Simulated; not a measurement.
# La2Cu8C6, a composed functional: a self-consistent calculation at fixed positions

Program: an electronic-structure code (development build), plane waves with its own PAW datasets. The cell is a known structure type with other elements put in, at an estimated volume. It was generated, and needn't be a real material.

## Input

Lengths are in Å, energies in eV and positions fractional. Keys for the starting density, mixing and convergence are left out.

```yaml
crystal:
  lattice:
    - [5.261076, 0.0, 0.0]
    - [0.0, 5.261076, 0.0]
    - [0.0, 0.0, 6.683488]
  atoms:
    - { symbol: La, position: [0.25, 0.25, 0.02013] }
    - { symbol: La, position: [0.75, 0.75, 0.97987] }
    - { symbol: Cu, position: [0.48269, 0.01731, 0.67259] }
    - { symbol: Cu, position: [0.48269, 0.48269, 0.67259] }
    - { symbol: Cu, position: [0.01731, 0.48269, 0.67259] }
    - { symbol: Cu, position: [0.01731, 0.01731, 0.67259] }
    - { symbol: Cu, position: [0.98269, 0.98269, 0.32741] }
    - { symbol: Cu, position: [0.98269, 0.51731, 0.32741] }
    - { symbol: Cu, position: [0.51731, 0.51731, 0.32741] }
    - { symbol: Cu, position: [0.51731, 0.98269, 0.32741] }
    - { symbol: C, position: [0.75, 0.25, 0.8466] }
    - { symbol: C, position: [0.25, 0.75, 0.8466] }
    - { symbol: C, position: [0.25, 0.75, 0.1534] }
    - { symbol: C, position: [0.75, 0.25, 0.1534] }
    - { symbol: C, position: [0.25, 0.25, 0.4756] }
    - { symbol: C, position: [0.75, 0.75, 0.5244] }
kpoints:
  mp_grid: { grid: [4, 4, 3], shift: [0.0, 0.0, 0.5] }
magnetization:
  spin_polarized: false
scf:
  occupations: { method: fermi_dirac }
  lower_state_search: "off"
hamiltonian:
  pseudopotentials: { kind: paw }
  xc: { exchange: { b88: 0.62, rpw86: 0.38 }, correlation: lda }
basis:
  ecutwfc: 420
```

## Result

- Free energy: -67621.6639 eV per cell, -4226.3540 eV per atom (its zero depends on the PAW datasets)
- Energy extrapolated to zero smearing: -67621.5548 eV per cell
- Valence electrons: 198
- k-points at the start of the run: 12
- Spin: not polarised

Electrons near each atom are the smooth valence density's integral over a sphere (radii in Å: La 1.40, Cu 1.40, C 1.06). The spheres may overlap, only waves up to 11 Å⁻¹ are summed, and the values aren't ionic charges.

| Atom | Electrons |
|---|---|
| La 1 | 8.39 |
| La 2 | 8.39 |
| Cu 3 | 18.97 |
| Cu 4 | 18.97 |
| Cu 5 | 18.97 |
| Cu 6 | 18.97 |
| Cu 7 | 18.97 |
| Cu 8 | 18.97 |
| Cu 9 | 18.97 |
| Cu 10 | 18.97 |
| C 11 | 3.64 |
| C 12 | 3.64 |
| C 13 | 3.64 |
| C 14 | 3.64 |
| C 15 | 3.72 |
| C 16 | 3.72 |

Long-wave Fourier components of the smooth valence density, as its integral over the cell times exp(-iG·r), in electrons:

| h k l | d, Å | Re | Im |
|---|---|---|---|
| 0 0 1 | 6.684 | -48.3 | 0.00 |
| 0 1 1 | 4.134 | 10.0 | 0.00 |
| 0 1 -1 | 4.134 | -10.0 | 0.00 |
| 1 0 1 | 4.134 | 10.0 | 0.00 |
| 1 0 -1 | 4.134 | -10.0 | 0.00 |
| 1 1 0 | 3.720 | -6.84 | 0.00 |
| 1 -1 0 | 3.720 | 6.84 | 0.00 |
| 0 0 2 | 3.342 | -58.2 | 0.00 |
| 1 1 1 | 3.251 | 2.46 | 0.00 |
| 1 1 -1 | 3.251 | 2.46 | 0.00 |
| 1 -1 1 | 3.251 | -2.46 | 0.00 |
| 1 -1 -1 | 3.251 | -2.46 | 0.00 |
| 0 1 2 | 2.821 | -10.6 | 0.00 |
| 0 1 -2 | 2.821 | 10.6 | 0.00 |

This state isn't known to be the ground state.
